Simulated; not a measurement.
# AuCoO2, a composed functional: a self-consistent calculation at fixed positions

Program: an electronic-structure code (development build), plane waves with its own PAW datasets. The cell is a known structure type with other elements put in, at an estimated volume. It was generated, and needn't be a real material.

## Input

Lengths are in Å, energies in eV and positions fractional. Keys for the starting density, mixing and convergence are left out.

```yaml
crystal:
  lattice:
    - [1.477704, 2.559456, 0.0]
    - [-1.477704, 2.559456, 0.0]
    - [0.0, -1.706304, 6.191293]
  atoms:
    - { symbol: Au, position: [0.0, 0.0, 0.0] }
    - { symbol: Co, position: [0.5, 0.5, 0.5], spin: 3.0 }
    - { symbol: O, position: [0.11215, 0.11215, 0.33645] }
    - { symbol: O, position: [0.88785, 0.88785, 0.66355] }
kpoints:
  mp_grid: { grid: [4, 4, 2], shift: [0, 0, 0] }
magnetization:
  spin_polarized: true
scf:
  occupations: { method: fermi_dirac }
hamiltonian:
  pseudopotentials: { kind: paw }
  xc: { exchange: pbesol, correlation: pbesol, exx: { coeff: 0.168 } }
basis:
  ecutwfc: 420
```

## Result

The hybrid ran on the mesh above. Its free energy and density were then corrected to a 7×7×3 mesh, by adding the change that a PBEsol run showed between the two meshes.

- Free energy: -19253.7507 eV per cell, -4813.4377 eV per atom (its zero depends on the PAW datasets)
- Valence electrons: 48
- k-points at the start of the run: 14
- Spin: collinear, with every site's spin moment under 0.01 μB

Electrons near each atom are the smooth valence density's integral over a sphere (radii in Å: Au 1.40, Co 1.39, O 0.95). The spheres may overlap, only waves up to 11 Å⁻¹ are summed, and the values aren't ionic charges.

| Atom | Electrons |
|---|---|
| Au 1 | 17.86 |
| Co 2 | 17.25 |
| O 3 | 5.65 |
| O 4 | 5.65 |

Long-wave Fourier components of the smooth valence density, as its integral over the cell times exp(-iG·r), in electrons:

| h k l | d, Å | Re | Im |
|---|---|---|---|
| 0 0 1 | 6.191 | -4.57 | 0.00 |
| 0 0 2 | 3.096 | 20.6 | 0.00 |
| 0 1 0 | 2.535 | 4.34 | 0.00 |
| 1 0 0 | 2.535 | 4.34 | 0.00 |
| 1 1 -1 | 2.535 | 4.35 | 0.00 |
| 0 1 -1 | 2.467 | 21.9 | 0.00 |
| 1 0 -1 | 2.467 | 21.9 | 0.00 |
| 1 1 0 | 2.467 | 21.9 | 0.00 |
| 0 1 1 | 2.241 | 12.4 | 0.00 |
| 1 0 1 | 2.241 | 12.4 | 0.00 |
| 1 1 -2 | 2.241 | 12.4 | 0.00 |
| 0 1 -2 | 2.108 | -8.12 | 0.00 |
| 1 0 -2 | 2.108 | -8.12 | 0.00 |
| 1 1 1 | 2.108 | -8.12 | 0.00 |

This state isn't known to be the ground state.
